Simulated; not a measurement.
# Mn2S2, a composed functional: a self-consistent calculation at fixed positions

Program: an electronic-structure code (development build), plane waves with its own PAW datasets. The cell matches entry 1538836 of the Crystallography Open Database, at 0.993 times its volume per atom.

## Input

Lengths are in Å, energies in eV and positions fractional. Keys for the starting density, mixing and convergence are left out.

```yaml
crystal:
  lattice:
    - [3.986593, 0.0, 0.0]
    - [-1.993296, 3.452493, 0.0]
    - [0.0, 0.0, 6.430825]
  atoms:
    - { symbol: Mn, position: [0.3333, 0.6667, 0.0] }
    - { symbol: Mn, position: [0.6666, 0.3333, 0.5] }
    - { symbol: S, position: [0.3333, 0.6667, 0.375] }
    - { symbol: S, position: [0.6666, 0.3333, 0.875] }
kpoints:
  mp_grid: { grid: [3, 3, 2], shift: [0, 0, 0] }
magnetization:
  spin_polarized: false
scf:
  occupations: { method: fermi_dirac }
hamiltonian:
  pseudopotentials: { kind: paw }
  xc: { preset: r2scan0, exx: 0.214 }
basis:
  ecutwfc: 500
```

## Result

The hybrid ran on the mesh above. Its free energy and density were then corrected to a 5×5×3 mesh, by adding the change that an r2SCAN run showed between the two meshes.

- Free energy: -9612.6919 eV per cell, -2403.1730 eV per atom (its zero depends on the PAW datasets)
- Valence electrons: 42
- k-points at the start of the run: 8
- Spin: not polarised

Electrons near each atom are the smooth valence density's integral over a sphere (radii in Å: Mn 1.40, S 1.32). The spheres may overlap, only waves up to 11 Å⁻¹ are summed, and the values aren't ionic charges.

| Atom | Electrons |
|---|---|
| Mn 1 | 14.16 |
| Mn 2 | 14.16 |
| S 3 | 5.39 |
| S 4 | 5.39 |

Long-wave Fourier components of the smooth valence density, as its integral over the cell times exp(-iG·r), in electrons:

| h k l | d, Å | Re | Im |
|---|---|---|---|
| 0 1 0 | 3.453 | -14.5 | 0.00 |
| 1 0 0 | 3.453 | -14.4 | 0.00 |
| 1 -1 0 | 3.453 | -14.4 | 0.00 |
| 0 0 2 | 3.215 | 21.5 | 5.83 |
| 0 1 1 | 3.042 | 3.32 | 14.7 |
| 0 1 -1 | 3.042 | -3.32 | 14.7 |
| 1 0 1 | 3.042 | -3.35 | -14.8 |
| 1 0 -1 | 3.042 | 3.36 | -14.8 |
| 1 -1 1 | 3.042 | 3.35 | 14.8 |
| 1 -1 -1 | 3.042 | -3.36 | 14.8 |
| 0 1 2 | 2.353 | -8.87 | -1.33 |
| 0 1 -2 | 2.353 | -8.87 | 1.33 |
| 1 0 2 | 2.353 | -8.79 | -1.43 |
| 1 0 -2 | 2.353 | -8.79 | 1.42 |

This state isn't known to be the ground state.
